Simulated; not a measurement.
# TiCl2, revPBE0: a self-consistent calculation at fixed positions

Program: an electronic-structure code (development build), plane waves with its own PAW datasets. The cell is a known structure type with other elements put in, at an estimated volume. It was generated, and needn't be a real material.

## Input

Lengths are in Å, energies in eV and positions fractional. Keys for the starting density, mixing and convergence are left out.

```yaml
crystal:
  lattice:
    - [3.576219, 0.0, 0.0]
    - [-1.788109, 3.097101, 0.0]
    - [0.0, 0.0, 5.899805]
  atoms:
    - { symbol: Ti, position: [0.0, 0.0, 0.0], spin: 1.0 }
    - { symbol: Cl, position: [0.33333, 0.66667, 0.25], spin: 0.0 }
    - { symbol: Cl, position: [0.66667, 0.33333, 0.75], spin: 0.0 }
kpoints:
  mp_grid: { grid: [4, 4, 2], shift: [0, 0, 0] }
magnetization:
  spin_polarized: true
scf:
  occupations: { method: methfessel_paxton, width: 0.033 }
hamiltonian:
  pseudopotentials: { kind: paw }
  xc: revpbe0
basis:
  ecutwfc: 420
```

## Result

The hybrid ran on the mesh above. Its free energy and density were then corrected to a 6×6×3 mesh, by adding the change that a revPBE run showed between the two meshes.

- Free energy: -4671.5322 eV per cell, -1557.1774 eV per atom (its zero depends on the PAW datasets)
- Valence electrons: 26
- k-points at the start of the run: 8
- Spin: collinear
- Total spin moment of the cell: about 2.0 μB

Electrons near each atom are the smooth valence density's integral over a sphere (radii in Å: Ti 1.40, Cl 1.28). The spheres may overlap, only waves up to 11 Å⁻¹ are summed, and the values aren't ionic charges. The spin moments are the program's own, from other spheres that don't overlap.

| Atom | Electrons | Spin moment, μB |
|---|---|---|
| Ti 1 | 10.78 | 1.56 |
| Cl 2 | 6.32 | 0.01 |
| Cl 3 | 6.32 | 0.01 |

Long-wave Fourier components of the smooth valence density, as its integral over the cell times exp(-iG·r), in electrons:

| h k l | d, Å | Re | Im |
|---|---|---|---|
| 0 0 1 | 5.900 | 10.2 | 0.00 |
| 1 -1 0 | 3.097 | 3.78 | 0.00 |
| 0 1 0 | 3.097 | 3.78 | 0.00 |
| 1 0 0 | 3.097 | 3.78 | 0.00 |
| 0 0 2 | 2.950 | 0.44 | 0.00 |
| 0 1 1 | 2.742 | 12.1 | 0.00 |
| 0 1 -1 | 2.742 | 1.50 | 0.00 |
| 1 0 1 | 2.742 | 1.50 | 0.00 |
| 1 0 -1 | 2.742 | 12.1 | 0.00 |
| 1 -1 1 | 2.742 | 12.1 | 0.00 |
| 1 -1 -1 | 2.742 | 1.50 | 0.00 |
| 1 -1 2 | 2.136 | 7.21 | 0.00 |
| 1 -1 -2 | 2.136 | 7.06 | 0.00 |
| 0 1 2 | 2.136 | 7.21 | 0.00 |

This state isn't known to be the ground state.
